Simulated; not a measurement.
# Li4Ga4S8, r2SCAN: a self-consistent calculation at fixed positions

Program: an electronic-structure code (development build), plane waves with its own PAW datasets. The cell is strained, with displaced atoms. It was generated, and needn't be a real material.

## Input

Lengths are in Å, energies in eV and positions fractional. Keys for the starting density, mixing and convergence are left out.

```yaml
crystal:
  lattice:
    - [6.551637, -0.041679, -0.085317]
    - [-0.05033, 8.010548, 0.127882]
    - [-0.081639, 0.101337, 6.302681]
  atoms:
    - { symbol: Li, position: [0.412221, 0.145086, 0.126198] }
    - { symbol: Li, position: [0.5873, 0.848082, 0.623025] }
    - { symbol: Li, position: [0.078194, 0.641395, 0.622074] }
    - { symbol: Li, position: [0.920367, 0.360307, 0.116915] }
    - { symbol: Ga, position: [0.075209, 0.125506, 0.617992] }
    - { symbol: Ga, position: [0.929585, 0.867548, 0.117091] }
    - { symbol: Ga, position: [0.423755, 0.62901, 0.11488] }
    - { symbol: Ga, position: [0.571221, 0.372034, 0.60935] }
    - { symbol: S, position: [0.093294, 0.629403, 0.012041] }
    - { symbol: S, position: [0.907629, 0.365884, 0.506789] }
    - { symbol: S, position: [0.399084, 0.135952, 0.502554] }
    - { symbol: S, position: [0.587897, 0.865984, 0.000814] }
    - { symbol: S, position: [0.062119, 0.11498, 0.990063] }
    - { symbol: S, position: [0.934376, 0.887332, 0.482057] }
    - { symbol: S, position: [0.429616, 0.615359, 0.487179] }
    - { symbol: S, position: [0.562577, 0.386439, 0.98923] }
kpoints:
  mp_grid: { grid: [3, 3, 3], shift: [0.5, 0.0, 0.0] }
magnetization:
  spin_polarized: false
scf:
  occupations: { method: gaussian, width: 0.0312 }
  lower_state_search: "off"
hamiltonian:
  pseudopotentials: { kind: paw }
  xc: r2scan
basis:
  ecutwfc: 500
```

## Result

- Free energy: -23246.8692 eV per cell, -1452.9293 eV per atom (its zero depends on the PAW datasets)
- Energy extrapolated to zero smearing: -23246.8692 eV per cell
- Valence electrons: 112
- k-points at the start of the run: 14
- Spin: not polarised

Electrons near each atom are the smooth valence density's integral over a sphere (radii in Å: Li 1.40, Ga 1.40, S 1.32). The spheres may overlap, only waves up to 11 Å⁻¹ are summed, and the values aren't ionic charges.

| Atom | Electrons |
|---|---|
| Li 1 | 2.89 |
| Li 2 | 2.86 |
| Li 3 | 2.82 |
| Li 4 | 2.82 |
| Ga 5 | 12.23 |
| Ga 6 | 12.19 |
| Ga 7 | 12.26 |
| Ga 8 | 12.18 |
| S 9 | 5.43 |
| S 10 | 5.39 |
| S 11 | 5.42 |
| S 12 | 5.40 |
| S 13 | 5.42 |
| S 14 | 5.43 |
| S 15 | 5.44 |
| S 16 | 5.40 |

Long-wave Fourier components of the smooth valence density, as the integral over the cell of the density times exp(-iG·r), in electrons:

| h k l | d, Å | Re | Im |
|---|---|---|---|
| 0 1 0 | 8.007 | -0.42 | 0.32 |
| 1 0 0 | 6.550 | 0.31 | -1.12 |
| 0 0 1 | 6.299 | -0.17 | -0.67 |
| 1 -1 0 | 5.100 | 25.0 | -0.29 |
| 1 1 0 | 5.040 | 24.5 | 0.05 |
| 0 1 1 | 5.029 | 17.2 | 20.5 |
| 0 1 -1 | 4.876 | -17.3 | 19.6 |
| 1 0 -1 | 4.599 | 0.48 | -0.05 |
| 1 0 1 | 4.483 | 0.04 | -0.30 |
| 1 -1 -1 | 4.044 | -7.17 | 8.61 |
| 0 2 0 | 4.003 | -3.52 | -0.12 |
| 1 1 1 | 3.936 | 7.54 | 7.84 |
| 1 1 -1 | 3.935 | -8.05 | 8.47 |
| 1 -1 1 | 3.888 | 5.45 | 9.12 |

This state isn't known to be the ground state.
